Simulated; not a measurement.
# Cl2B2N2H10, PBE: a self-consistent calculation at fixed positions

Program: an electronic-structure code (development build), plane waves with its own PAW datasets. The cell comes from a database entry, at a slightly scaled volume.

## Input

Lengths are in Å, energies in eV and positions fractional. Keys for the starting density, mixing and convergence are left out.

```yaml
crystal:
  lattice:
    - [3.380238, 2.986968, 0.0]
    - [3.380238, -2.986968, 0.0]
    - [0.0, 0.0, -8.362603]
  atoms:
    - { symbol: Cl, position: [0.65433, 0.34567, 0.15496] }
    - { symbol: Cl, position: [0.34567, 0.65433, 0.65496] }
    - { symbol: B, position: [0.8555, 0.1445, 0.9748] }
    - { symbol: B, position: [0.1445, 0.8555, 0.4748] }
    - { symbol: "N", position: [0.1028, 0.8972, 0.0465] }
    - { symbol: "N", position: [0.8972, 0.1028, 0.5465] }
    - { symbol: H, position: [0.97, 0.316, 0.908] }
    - { symbol: H, position: [0.03, 0.684, 0.408] }
    - { symbol: H, position: [0.684, 0.03, 0.908] }
    - { symbol: H, position: [0.316, 0.97, 0.408] }
    - { symbol: H, position: [0.212899, 0.787101, 0.951919] }
    - { symbol: H, position: [0.787101, 0.212899, 0.451919] }
    - { symbol: H, position: [0.011496, 0.7436, 0.116048] }
    - { symbol: H, position: [0.988504, 0.2564, 0.616048] }
    - { symbol: H, position: [0.2564, 0.988504, 0.116048] }
    - { symbol: H, position: [0.7436, 0.011496, 0.616048] }
kpoints:
  mp_grid: { grid: [4, 4, 2], shift: [0.0, 0.0, 0.5] }
magnetization:
  spin_polarized: false
scf:
  occupations: { method: fermi_dirac }
  lower_state_search: "off"
hamiltonian:
  pseudopotentials: { kind: paw }
  xc: pbe
basis:
  ecutwfc: 420
```

## Result

- Free energy: -3404.7715 eV per cell, -212.7982 eV per atom (its zero depends on the PAW datasets)
- Energy extrapolated to zero smearing: -3404.7715 eV per cell
- Valence electrons: 40
- k-points at the start of the run: 7
- Spin: not polarised

Electrons near each atom are the smooth valence density's integral over a sphere (radii in Å: Cl 1.28, B 1.15, N 1.02, H 0.66). The spheres may overlap, only waves up to 11 Å⁻¹ are summed, and the values aren't ionic charges.

| Atom | Electrons |
|---|---|
| Cl 1 | 6.29 |
| Cl 2 | 6.29 |
| B 3 | 3.74 |
| B 4 | 3.74 |
| N 5 | 5.57 |
| N 6 | 5.57 |
| H 7 | 0.86 |
| H 8 | 0.86 |
| H 9 | 0.86 |
| H 10 | 0.86 |
| H 11 | 0.92 |
| H 12 | 0.92 |
| H 13 | 0.93 |
| H 14 | 0.93 |
| H 15 | 0.93 |
| H 16 | 0.93 |

Long-wave Fourier components of the smooth valence density, as its integral over the cell times exp(-iG·r), in electrons:

| h k l | d, Å | Re | Im |
|---|---|---|---|
| 0 1 0 | 4.477 | 6.11 | 0.00 |
| 1 0 0 | 4.477 | 6.11 | 0.00 |
| 0 0 2 | 4.181 | 9.78 | -11.2 |
| 0 1 1 | 3.947 | -2.94 | -1.96 |
| 0 1 -1 | 3.947 | 2.94 | -1.96 |
| 1 0 1 | 3.947 | 2.94 | 1.96 |
| 1 0 -1 | 3.947 | -2.94 | 1.96 |
| 1 1 0 | 3.380 | 19.3 | 0.00 |
| 0 1 2 | 3.056 | 8.40 | 1.26 |
| 0 1 -2 | 3.056 | 8.40 | -1.26 |
| 1 0 2 | 3.056 | 8.40 | 1.26 |
| 1 0 -2 | 3.056 | 8.40 | -1.26 |
| 1 -1 0 | 2.987 | -4.25 | 0.00 |
| 1 -1 1 | 2.813 | -9.64 | -7.01 |

This state isn't known to be the ground state.
